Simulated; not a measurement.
# Co2Bi5Cl2Sr3, RPBE: a self-consistent calculation at fixed positions

Program: an electronic-structure code (development build), plane waves with its own PAW datasets. The cell is a known structure type with other elements put in, at an estimated volume. It was generated, and needn't be a real material.

## Input

Lengths are in Å, energies in eV and positions fractional. Keys for the starting density, mixing and convergence are left out.

```yaml
crystal:
  lattice:
    - [0.0, 4.43756597, 0.0]
    - [4.43756597, 0.0, 0.0]
    - [2.21878299, 2.21878299, -14.03740385]
  atoms:
    - { symbol: Co, position: [0.92295, 0.92295, 0.1541] }
    - { symbol: Co, position: [0.07705, 0.07705, 0.8459] }
    - { symbol: Bi, position: [0.0, 0.0, 0.0] }
    - { symbol: Bi, position: [0.41182, 0.91182, 0.17636] }
    - { symbol: Bi, position: [0.91182, 0.41182, 0.17636] }
    - { symbol: Bi, position: [0.58818, 0.08818, 0.82364] }
    - { symbol: Bi, position: [0.08818, 0.58818, 0.82364] }
    - { symbol: Cl, position: [0.79525, 0.79525, 0.4095] }
    - { symbol: Cl, position: [0.20475, 0.20475, 0.5905] }
    - { symbol: Sr, position: [0.5, 0.5, 0.0] }
    - { symbol: Sr, position: [0.34453, 0.34453, 0.31094] }
    - { symbol: Sr, position: [0.65547, 0.65547, 0.68906] }
kpoints:
  mp_grid: { grid: [4, 4, 2], shift: [0.0, 0.0, 0.5] }
magnetization:
  spin_polarized: false
scf:
  occupations: { method: fermi_dirac }
  lower_state_search: "off"
hamiltonian:
  pseudopotentials: { kind: paw }
  xc: rpbe
basis:
  ecutwfc: 420
```

## Result

- Free energy: -85133.1693 eV per cell, -7094.4308 eV per atom (its zero depends on the PAW datasets)
- Energy extrapolated to zero smearing: -85133.0552 eV per cell
- Valence electrons: 153
- k-points at the start of the run: 10
- Spin: not polarised

Electrons near each atom are the smooth valence density's integral over a sphere (radii in Å: Co 1.39, Bi 1.40, Cl 1.28, Sr 1.40). The spheres may overlap, only waves up to 11 Å⁻¹ are summed, and the values aren't ionic charges.

| Atom | Electrons |
|---|---|
| Co 1 | 18.50 |
| Co 2 | 18.50 |
| Bi 3 | 13.52 |
| Bi 4 | 13.47 |
| Bi 5 | 13.47 |
| Bi 6 | 13.47 |
| Bi 7 | 13.47 |
| Cl 8 | 6.18 |
| Cl 9 | 6.18 |
| Sr 10 | 8.32 |
| Sr 11 | 8.21 |
| Sr 12 | 8.21 |

Long-wave Fourier components of the smooth valence density, as its integral over the cell times exp(-iG·r), in electrons:

| h k l | d, Å | Re | Im |
|---|---|---|---|
| 0 0 1 | 14.037 | 50.2 | 0.00 |
| 0 0 2 | 7.019 | -28.2 | 0.00 |
| 0 0 3 | 4.679 | -41.3 | 0.00 |
| 0 1 0 | 4.383 | 25.8 | 0.00 |
| 0 1 1 | 4.383 | 25.8 | 0.00 |
| 1 0 0 | 4.383 | 25.8 | 0.00 |
| 1 0 1 | 4.383 | 25.8 | 0.00 |
| 0 1 2 | 4.010 | 12.0 | 0.00 |
| 0 1 -1 | 4.010 | 12.0 | 0.00 |
| 1 0 2 | 4.010 | 12.0 | 0.00 |
| 1 0 -1 | 4.010 | 12.0 | 0.00 |
| 0 0 4 | 3.509 | -20.6 | 0.00 |
| 0 1 3 | 3.482 | -9.96 | 0.00 |
| 0 1 -2 | 3.482 | -9.96 | 0.00 |

This state isn't known to be the ground state.
